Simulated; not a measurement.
# BPrPd7P4Sr2, PBE: a self-consistent calculation at fixed positions

Program: an electronic-structure code (development build), plane waves with its own PAW datasets. The cell is a stack of two films. It was generated, and needn't be a real material.

## Input

Lengths are in Å, energies in eV and positions fractional. Keys for the starting density, mixing and convergence are left out.

```yaml
crystal:
  lattice:
    - [4.172435, -0.17872, -0.011011]
    - [0.17872, -4.287003, -0.155769]
    - [-0.037308, 0.527769, 13.769063]
  atoms:
    - { symbol: B, position: [0.32164, 0.597921, 0.217608] }
    - { symbol: Pr, position: [0.804025, 0.105935, 0.071539] }
    - { symbol: Pd, position: [0.330195, 0.075992, 0.213657] }
    - { symbol: Pd, position: [0.798983, 0.599548, 0.216621] }
    - { symbol: Pd, position: [0.315273, 0.590281, 0.068629] }
    - { symbol: P, position: [0.116447, 0.928133, 0.595623] }
    - { symbol: P, position: [0.612303, 0.422961, 0.944604] }
    - { symbol: P, position: [0.120735, 0.928343, 0.44448] }
    - { symbol: P, position: [0.609743, 0.436073, 0.790819] }
    - { symbol: Pd, position: [0.632585, 0.957309, 0.356113] }
    - { symbol: Pd, position: [0.099978, 0.413303, 0.69579] }
    - { symbol: Pd, position: [0.135885, 0.428669, 0.347999] }
    - { symbol: Pd, position: [0.619106, 0.930388, 0.689309] }
    - { symbol: Sr, position: [0.599936, 0.442276, 0.523683] }
    - { symbol: Sr, position: [0.105172, 0.948914, 0.866502] }
kpoints:
  mp_grid: { grid: [4, 4, 2], shift: [0.0, 0.5, 0.0] }
magnetization:
  spin_polarized: false
scf:
  occupations: { method: fermi_dirac }
  lower_state_search: "off"
hamiltonian:
  pseudopotentials: { kind: paw }
  xc: pbe
basis:
  ecutwfc: 420
```

## Result

- Free energy: -66016.7801 eV per cell, -4401.1187 eV per atom (its zero depends on the PAW datasets)
- Energy extrapolated to zero smearing: -66016.5021 eV per cell
- Valence electrons: 182
- k-points at the start of the run: 16
- Spin: not polarised

Electrons near each atom are the smooth valence density's integral over a sphere (radii in Å: B 1.15, Pr 1.40, Pd 1.40, P 1.39, Sr 1.40). The spheres may overlap, only waves up to 11 Å⁻¹ are summed, and the values aren't ionic charges.

| Atom | Electrons |
|---|---|
| B 1 | 3.32 |
| Pr 2 | 10.77 |
| Pd 3 | 17.84 |
| Pd 4 | 17.86 |
| Pd 5 | 17.77 |
| P 6 | 5.03 |
| P 7 | 5.32 |
| P 8 | 5.05 |
| P 9 | 4.94 |
| Pd 10 | 17.64 |
| Pd 11 | 17.50 |
| Pd 12 | 17.69 |
| Pd 13 | 17.49 |
| Sr 14 | 8.20 |
| Sr 15 | 8.17 |

Long-wave Fourier components of the smooth valence density, as its integral over the cell times exp(-iG·r), in electrons:

| h k l | d, Å | Re | Im |
|---|---|---|---|
| 0 0 1 | 13.741 | -3.88 | -29.4 |
| 0 0 2 | 6.870 | -37.4 | -16.8 |
| 0 0 3 | 4.580 | 27.2 | -13.9 |
| 0 1 0 | 4.266 | -4.52 | 1.47 |
| 0 1 -1 | 4.163 | -8.07 | 0.32 |
| 1 0 0 | 4.161 | -5.96 | -5.16 |
| 0 1 1 | 3.991 | -1.42 | 7.68 |
| 1 0 -1 | 3.983 | 2.91 | -13.0 |
| 1 0 1 | 3.982 | -4.90 | -0.93 |
| 0 1 -2 | 3.752 | -8.66 | -6.95 |
| 1 0 -2 | 3.561 | -2.69 | -7.48 |
| 1 0 2 | 3.558 | -5.23 | 4.80 |
| 0 1 2 | 3.510 | -1.44 | 8.19 |
| 0 0 4 | 3.435 | -4.56 | 9.94 |

This state isn't known to be the ground state.
